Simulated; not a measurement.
# O6Cr2Ce2, r2SCAN: a self-consistent calculation at fixed positions

Program: an electronic-structure code (development build), plane waves with its own PAW datasets. The cell is strained, with displaced atoms. It was generated, and needn't be a real material.

## Input

Lengths are in Å, energies in eV and positions fractional. Keys for the starting density, mixing and convergence are left out.

```yaml
crystal:
  lattice:
    - [3.932106, 0.006044, -3.947204]
    - [-0.006103, 3.935662, -0.012147]
    - [3.895376, -0.01825, 3.910474]
  atoms:
    - { symbol: O, position: [0.288458, 0.529746, 0.264489] }
    - { symbol: O, position: [0.753075, 0.462779, 0.732523] }
    - { symbol: O, position: [0.242803, 0.461142, 0.75242] }
    - { symbol: O, position: [0.760561, 0.445647, 0.237048] }
    - { symbol: O, position: [0.01395, 0.955676, 0.487944] }
    - { symbol: O, position: [0.523053, 0.00988, 0.988997] }
    - { symbol: Cr, position: [0.007662, 0.530556, 0.522589] }
    - { symbol: Cr, position: [0.500349, 0.482816, 0.983561] }
    - { symbol: Ce, position: [0.979145, 0.01612, 0.964504] }
    - { symbol: Ce, position: [0.542057, 0.005888, 0.470976] }
kpoints:
  mp_grid: { grid: [3, 5, 3], shift: [0.5, 0.0, 0.5] }
magnetization:
  spin_polarized: false
scf:
  occupations: { method: fermi_dirac, width: 0.0358 }
  lower_state_search: standard
hamiltonian:
  pseudopotentials: { kind: paw }
  xc: r2scan
basis:
  ecutwfc: 500
```

## Result

- Free energy: -23365.3813 eV per cell, -2336.5381 eV per atom (its zero depends on the PAW datasets)
- Energy extrapolated to zero smearing: -23365.3319 eV per cell
- Valence electrons: 88
- k-points at the start of the run: 23
- Spin: not polarised

Electrons near each atom are the smooth valence density's integral over a sphere (radii in Å: O 0.95, Cr 1.40, Ce 1.40). The spheres may overlap, only waves up to 11 Å⁻¹ are summed, and the values aren't ionic charges.

| Atom | Electrons |
|---|---|
| O 1 | 5.68 |
| O 2 | 5.79 |
| O 3 | 5.76 |
| O 4 | 5.71 |
| O 5 | 5.80 |
| O 6 | 5.74 |
| Cr 7 | 14.93 |
| Cr 8 | 14.38 |
| Ce 9 | 9.21 |
| Ce 10 | 9.18 |

Long-wave Fourier components of the smooth valence density, as its integral over the cell times exp(-iG·r), in electrons:

| h k l | d, Å | Re | Im |
|---|---|---|---|
| 1 0 0 | 5.572 | -0.39 | 3.34 |
| 0 0 1 | 5.519 | -0.57 | 3.23 |
| 0 1 0 | 3.936 | -18.1 | -2.14 |
| 1 0 -1 | 3.929 | -19.1 | -2.43 |
| 1 0 1 | 3.914 | -18.6 | 4.63 |
| 1 1 0 | 3.218 | 3.38 | 6.61 |
| 0 1 -1 | 3.214 | -1.07 | -2.70 |
| 1 -1 0 | 3.211 | -2.16 | -0.95 |
| 0 1 1 | 3.195 | 1.99 | -7.06 |
| 1 1 -1 | 2.789 | 16.8 | 0.28 |
| 2 0 0 | 2.786 | 16.7 | -1.48 |
| 1 -1 1 | 2.780 | 17.1 | 3.93 |
| 1 -1 -1 | 2.772 | 16.2 | 0.14 |
| 1 1 1 | 2.771 | 15.8 | -4.94 |

This state isn't known to be the ground state.
